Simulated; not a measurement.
# Sn4Ce4Se4, PBE: a self-consistent calculation at fixed positions

Program: an electronic-structure code (development build), plane waves with its own PAW datasets. The cell is a known structure type with other elements put in, then strained and with its atoms displaced. It was generated, and needn't be a real material.

## Input

Lengths are in Å, energies in eV and positions fractional. Keys for the starting density, mixing and convergence are left out.

```yaml
crystal:
  lattice:
    - [7.897738, 0.112179, -0.081748]
    - [0.12049, 8.167855, -0.086898]
    - [-0.050697, -0.050174, 4.680111]
  atoms:
    - { symbol: Sn, position: [0.85133, 0.909345, 0.739004] }
    - { symbol: Sn, position: [0.187605, 0.03682, 0.231312] }
    - { symbol: Sn, position: [0.630646, 0.406495, 0.229219] }
    - { symbol: Sn, position: [0.298768, 0.592917, 0.765335] }
    - { symbol: Ce, position: [0.518636, 0.211783, 0.717322] }
    - { symbol: Ce, position: [0.512775, 0.837044, 0.327688] }
    - { symbol: Ce, position: [0.004973, 0.708378, 0.262963] }
    - { symbol: Ce, position: [0.984266, 0.311338, 0.758535] }
    - { symbol: Se, position: [0.699741, 0.577232, 0.781644] }
    - { symbol: Se, position: [0.292219, 0.410667, 0.271769] }
    - { symbol: Se, position: [0.774538, 0.077368, 0.277534] }
    - { symbol: Se, position: [0.20883, 0.912388, 0.72353] }
kpoints:
  mp_grid: { grid: [3, 3, 4], shift: [0.5, 0.5, 0.0] }
magnetization:
  spin_polarized: false
scf:
  occupations: { method: fermi_dirac }
  lower_state_search: "off"
hamiltonian:
  pseudopotentials: { kind: paw }
  xc: pbe
basis:
  ecutwfc: 420
```

## Result

- Free energy: -72279.2233 eV per cell, -6023.2686 eV per atom (its zero depends on the PAW datasets)
- Energy extrapolated to zero smearing: -72278.7231 eV per cell
- Valence electrons: 168
- k-points at the start of the run: 19
- Spin: not polarised

Electrons near each atom are the smooth valence density's integral over a sphere (radii in Å: Sn 1.40, Ce 1.40, Se 1.40). The spheres may overlap, only waves up to 11 Å⁻¹ are summed, and the values aren't ionic charges.

| Atom | Electrons |
|---|---|
| Sn 1 | 12.41 |
| Sn 2 | 12.48 |
| Sn 3 | 12.43 |
| Sn 4 | 12.34 |
| Ce 5 | 9.43 |
| Ce 6 | 9.38 |
| Ce 7 | 9.40 |
| Ce 8 | 9.28 |
| Se 9 | 15.03 |
| Se 10 | 15.06 |
| Se 11 | 15.10 |
| Se 12 | 15.24 |

Long-wave Fourier components of the smooth valence density, as its integral over the cell times exp(-iG·r), in electrons:

| h k l | d, Å | Re | Im |
|---|---|---|---|
| 0 1 0 | 8.164 | 3.30 | 2.99 |
| 1 0 0 | 7.894 | -2.50 | -1.50 |
| 1 1 0 | 5.758 | 24.6 | 7.86 |
| 1 -1 0 | 5.596 | 14.5 | -7.14 |
| 0 0 1 | 4.679 | -6.24 | 0.69 |
| 0 1 -1 | 4.096 | 11.4 | 3.47 |
| 0 2 0 | 4.082 | 26.9 | 10.9 |
| 1 0 -1 | 4.062 | 3.39 | -4.06 |
| 0 1 1 | 4.023 | -27.2 | -5.64 |
| 1 0 1 | 3.989 | 0.75 | 7.83 |
| 2 0 0 | 3.947 | -36.6 | -6.95 |
| 1 1 -1 | 3.685 | -14.3 | -7.90 |
| 1 2 0 | 3.669 | 13.8 | -3.61 |
| 2 1 0 | 3.594 | -5.03 | -0.62 |

This state isn't known to be the ground state.
